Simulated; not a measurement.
# Sr2Au2Bi2, PBE: a self-consistent calculation at fixed positions

Program: an electronic-structure code (development build), plane waves with its own PAW datasets. The cell is a slab in vacuum. It was generated, and needn't be a real material.

## Input

Lengths are in Å, energies in eV and positions fractional. Keys for the starting density, mixing and convergence are left out.

```yaml
crystal:
  lattice:
    - [4.916893, 0.0, 0.0]
    - [2.542031, -4.22421, 0.0]
    - [0.0, 0.0, 18.240348]
  atoms:
    - { symbol: Sr, position: [0.396676, 0.247799, 0.418782] }
    - { symbol: Sr, position: [0.694716, 0.645766, 0.182336] }
    - { symbol: Au, position: [0.994325, 0.054939, 0.304452] }
    - { symbol: Au, position: [0.969745, 0.985693, 0.06348] }
    - { symbol: Bi, position: [0.330936, 0.306534, 0.194369] }
    - { symbol: Bi, position: [0.694515, 0.61691, 0.432585] }
kpoints:
  mp_grid: { grid: [4, 4, 1], shift: [0.5, 0.0, 0.0] }
magnetization:
  spin_polarized: false
scf:
  occupations: { method: fermi_dirac }
  lower_state_search: "off"
hamiltonian:
  pseudopotentials: { kind: paw }
  xc: pbe
basis:
  ecutwfc: 420
```

## Result

- Free energy: -58177.1713 eV per cell, -9696.1952 eV per atom (its zero depends on the PAW datasets)
- Energy extrapolated to zero smearing: -58177.0828 eV per cell
- Valence electrons: 88
- k-points at the start of the run: 8
- Spin: not polarised

Electrons near each atom are the smooth valence density's integral over a sphere (radii in Å: Sr 1.40, Au 1.40, Bi 1.40). The spheres may overlap, only waves up to 11 Å⁻¹ are summed, and the values aren't ionic charges.

| Atom | Electrons |
|---|---|
| Sr 1 | 8.25 |
| Sr 2 | 8.25 |
| Au 3 | 17.66 |
| Au 4 | 17.64 |
| Bi 5 | 12.99 |
| Bi 6 | 13.06 |

Long-wave Fourier components of the smooth valence density, as its integral over the cell times exp(-iG·r), in electrons:

| h k l | d, Å | Re | Im |
|---|---|---|---|
| 0 0 1 | 18.240 | -1.83 | -58.4 |
| 0 0 2 | 9.120 | -4.03 | 0.95 |
| 0 0 3 | 6.080 | -1.97 | -18.4 |
| 0 0 4 | 4.560 | -0.85 | 4.59 |
| 1 1 0 | 4.286 | 10.2 | -2.61 |
| 0 1 0 | 4.224 | 13.3 | -7.71 |
| 1 0 0 | 4.213 | 13.4 | 6.25 |
| 1 1 1 | 4.172 | 9.97 | 4.77 |
| 1 1 -1 | 4.172 | 13.1 | 16.1 |
| 0 1 1 | 4.115 | 4.03 | -8.09 |
| 0 1 -1 | 4.115 | 21.9 | 9.15 |
| 1 0 1 | 4.105 | 13.8 | -12.8 |
| 1 0 -1 | 4.105 | 12.6 | 4.71 |
| 1 1 2 | 3.879 | 11.4 | -0.79 |

This state isn't known to be the ground state.
